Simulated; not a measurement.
# Zr2Br6, r2SCAN: a self-consistent calculation at fixed positions

Program: an electronic-structure code (development build), plane waves with its own PAW datasets. The cell is a known structure type with other elements put in, then strained and with its atoms displaced. It was generated, and needn't be a real material.

## Input

Lengths are in Å, energies in eV and positions fractional. Keys for the starting density, mixing and convergence are left out.

```yaml
crystal:
  lattice:
    - [3.362309, 5.739675, -0.024326]
    - [-3.430444, 5.779013, -0.002331]
    - [-0.020144, -0.014095, 6.058938]
  atoms:
    - { symbol: Zr, position: [0.031818, 0.970178, 0.99362] }
    - { symbol: Zr, position: [0.004028, 0.00249, 0.497703] }
    - { symbol: Br, position: [0.32168, 0.677121, 0.269693] }
    - { symbol: Br, position: [0.333425, 0.995592, 0.741572] }
    - { symbol: Br, position: [0.999626, 0.346389, 0.259636] }
    - { symbol: Br, position: [0.684918, 0.303253, 0.745323] }
    - { symbol: Br, position: [0.70293, 0.963309, 0.270376] }
    - { symbol: Br, position: [0.981142, 0.670597, 0.731286] }
kpoints:
  mp_grid: { grid: [3, 3, 3], shift: [0.0, 0.0, 0.5] }
magnetization:
  spin_polarized: false
scf:
  occupations: { method: fermi_dirac }
  lower_state_search: "off"
hamiltonian:
  pseudopotentials: { kind: paw }
  xc: r2scan
basis:
  ecutwfc: 500
```

## Result

- Free energy: -25159.3120 eV per cell, -3144.9140 eV per atom (its zero depends on the PAW datasets)
- Energy extrapolated to zero smearing: -25159.2429 eV per cell
- Valence electrons: 66
- k-points at the start of the run: 14
- Spin: not polarised

Electrons near each atom are the smooth valence density's integral over a sphere (radii in Å: Zr 1.40, Br 1.40). The spheres may overlap, only waves up to 11 Å⁻¹ are summed, and the values aren't ionic charges.

| Atom | Electrons |
|---|---|
| Zr 1 | 10.00 |
| Zr 2 | 10.15 |
| Br 3 | 6.22 |
| Br 4 | 6.20 |
| Br 5 | 6.11 |
| Br 6 | 6.17 |
| Br 7 | 6.20 |
| Br 8 | 6.15 |

Long-wave Fourier components of the smooth valence density, as its integral over the cell times exp(-iG·r), in electrons:

| h k l | d, Å | Re | Im |
|---|---|---|---|
| 0 0 1 | 6.059 | -2.90 | 0.29 |
| 0 1 0 | 5.881 | 19.8 | 3.06 |
| 1 0 0 | 5.821 | 20.9 | -0.82 |
| 1 1 0 | 5.759 | 18.2 | -0.16 |
| 0 1 1 | 4.227 | 1.13 | 2.12 |
| 1 0 -1 | 4.215 | 0.01 | -0.77 |
| 0 1 -1 | 4.213 | -1.71 | -0.41 |
| 1 1 -1 | 4.184 | -0.02 | -0.61 |
| 1 0 1 | 4.181 | -0.85 | -2.02 |
| 1 1 1 | 4.164 | 0.26 | 0.04 |
| 1 -1 0 | 3.396 | 2.96 | -2.12 |
| 1 2 0 | 3.359 | 4.23 | 0.18 |
| 2 1 0 | 3.326 | 1.80 | -1.73 |
| 0 0 2 | 3.029 | -5.71 | 1.30 |

This state isn't known to be the ground state.
